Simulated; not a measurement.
# S2Au3Cs, a composed functional: a self-consistent calculation at fixed positions

Program: an electronic-structure code (development build), plane waves with its own PAW datasets. The cell is strained, with displaced atoms. It was generated, and needn't be a real material.

## Input

Lengths are in Å, energies in eV and positions fractional. Keys for the starting density, mixing and convergence are left out.

```yaml
crystal:
  lattice:
    - [6.029214, -0.004329, 0.000518]
    - [-3.018356, 5.215494, 0.000657]
    - [0.000425, 0.000867, 4.948778]
  atoms:
    - { symbol: S, position: [0.67318, 0.356507, 0.306864] }
    - { symbol: S, position: [0.339873, 0.67936, 0.703536] }
    - { symbol: Au, position: [0.524524, 0.982945, 0.016246] }
    - { symbol: Au, position: [0.006882, 0.482641, 0.059583] }
    - { symbol: Au, position: [0.446387, 0.451376, 0.975493] }
    - { symbol: Cs, position: [0.013393, 0.011382, 0.515018] }
kpoints:
  mp_grid: { grid: [4, 4, 4], shift: [0.5, 0.5, 0.5] }
magnetization:
  spin_polarized: false
scf:
  occupations: { method: cold, width: 0.1398 }
  lower_state_search: "off"
hamiltonian:
  pseudopotentials: { kind: paw }
  xc:
    exchange: { pbe: { weight: 1.0, kappa: 1.187, mu: 0.1927 } }
    correlation: pbe
basis:
  ecutwfc: 420
```

## Result

- Free energy: -46788.9859 eV per cell, -7798.1643 eV per atom (its zero depends on the PAW datasets)
- Energy extrapolated to zero smearing: -46788.9859 eV per cell
- Valence electrons: 78
- k-points at the start of the run: 32
- Spin: not polarised

Electrons near each atom are the smooth valence density's integral over a sphere (radii in Å: S 1.32, Au 1.40, Cs 1.40). The spheres may overlap, only waves up to 11 Å⁻¹ are summed, and the values aren't ionic charges.

| Atom | Electrons |
|---|---|
| S 1 | 5.66 |
| S 2 | 5.65 |
| Au 3 | 17.99 |
| Au 4 | 18.07 |
| Au 5 | 18.03 |
| Cs 6 | 6.71 |

Long-wave Fourier components of the smooth valence density, as the integral over the cell of the density times exp(-iG·r), in electrons:

| h k l | d, Å | Re | Im |
|---|---|---|---|
| 1 -1 0 | 5.223 | -13.6 | 6.68 |
| 1 0 0 | 5.216 | -13.6 | -3.84 |
| 0 1 0 | 5.213 | -14.1 | -4.74 |
| 0 0 1 | 4.949 | 37.2 | -4.29 |
| 1 -1 -1 | 3.592 | -10.5 | -2.08 |
| 1 -1 1 | 3.592 | -19.5 | 14.2 |
| 1 0 1 | 3.591 | -10.0 | -8.15 |
| 0 1 1 | 3.590 | -19.7 | -1.08 |
| 1 0 -1 | 3.590 | -22.3 | 2.63 |
| 0 1 -1 | 3.589 | -9.58 | -6.13 |
| 2 -1 0 | 3.015 | -3.61 | -6.85 |
| 1 -2 0 | 3.013 | -2.87 | 5.53 |
| 1 1 0 | 3.009 | -6.00 | 5.53 |
| 2 -2 0 | 2.611 | 28.8 | -7.78 |

This state isn't known to be the ground state.
